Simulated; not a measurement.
# Ba2Ir2F8, PBE: a self-consistent calculation at fixed positions

Program: an electronic-structure code (development build), plane waves with its own PAW datasets. The cell is a known structure type with other elements put in, then strained and with its atoms displaced. It was generated, and needn't be a real material.

## Input

Lengths are in Å, energies in eV and positions fractional. Keys for the starting density, mixing and convergence are left out.

```yaml
crystal:
  lattice:
    - [4.353837, 0.197092, 0.03565]
    - [1.824231, -7.399624, 0.215289]
    - [-0.050708, 0.156959, -6.21009]
  atoms:
    - { symbol: Ba, position: [0.873038, 0.302972, 0.536307] }
    - { symbol: Ba, position: [0.141067, 0.678551, 0.058072] }
    - { symbol: Ir, position: [0.379534, 0.146772, 0.03009] }
    - { symbol: Ir, position: [0.567164, 0.823091, 0.493283] }
    - { symbol: F, position: [0.357105, 0.292643, 0.273256] }
    - { symbol: F, position: [0.651616, 0.68315, 0.760256] }
    - { symbol: F, position: [0.28728, 0.380776, 0.802246] }
    - { symbol: F, position: [0.755172, 0.583073, 0.30182] }
    - { symbol: F, position: [0.509225, 0.06778, 0.672932] }
    - { symbol: F, position: [0.580863, 0.907902, 0.178435] }
    - { symbol: F, position: [0.881236, 0.162624, 0.973336] }
    - { symbol: F, position: [0.103481, 0.826386, 0.468214] }
kpoints:
  mp_grid: { grid: [4, 3, 3], shift: [0.5, 0.5, 0.5] }
magnetization:
  spin_polarized: false
scf:
  occupations: { method: fermi_dirac }
  lower_state_search: "off"
hamiltonian:
  pseudopotentials: { kind: paw }
  xc: pbe
basis:
  ecutwfc: 420
```

## Result

- Free energy: -42238.1368 eV per cell, -3519.8447 eV per atom (its zero depends on the PAW datasets)
- Energy extrapolated to zero smearing: -42238.0404 eV per cell
- Valence electrons: 110
- k-points at the start of the run: 18
- Spin: not polarised

Electrons near each atom are the smooth valence density's integral over a sphere (radii in Å: Ba 1.40, Ir 1.40, F 0.96). The spheres may overlap, only waves up to 11 Å⁻¹ are summed, and the values aren't ionic charges.

| Atom | Electrons |
|---|---|
| Ba 1 | 7.32 |
| Ba 2 | 7.33 |
| Ir 3 | 16.06 |
| Ir 4 | 15.97 |
| F 5 | 6.83 |
| F 6 | 6.71 |
| F 7 | 6.69 |
| F 8 | 6.71 |
| F 9 | 6.68 |
| F 10 | 6.71 |
| F 11 | 6.67 |
| F 12 | 6.71 |

Long-wave Fourier components of the smooth valence density, as its integral over the cell times exp(-iG·r), in electrons:

| h k l | d, Å | Re | Im |
|---|---|---|---|
| 0 1 0 | 7.467 | 13.1 | 0.72 |
| 0 0 1 | 6.203 | -1.21 | -4.54 |
| 0 1 -1 | 4.900 | -2.77 | -20.1 |
| 0 1 1 | 4.652 | 6.35 | -22.3 |
| 1 0 0 | 4.274 | -24.3 | 0.36 |
| 1 1 0 | 4.067 | -30.3 | -2.61 |
| 0 2 0 | 3.733 | -22.7 | -2.84 |
| 1 0 -1 | 3.527 | 2.47 | -12.4 |
| 1 0 1 | 3.512 | 1.15 | -13.2 |
| 1 1 -1 | 3.454 | -2.10 | 9.60 |
| 1 -1 0 | 3.432 | 1.23 | 0.83 |
| 1 1 1 | 3.351 | -1.42 | 15.8 |
| 0 2 -1 | 3.276 | -0.05 | -27.8 |
| 1 2 0 | 3.130 | 5.14 | 2.10 |

This state isn't known to be the ground state.
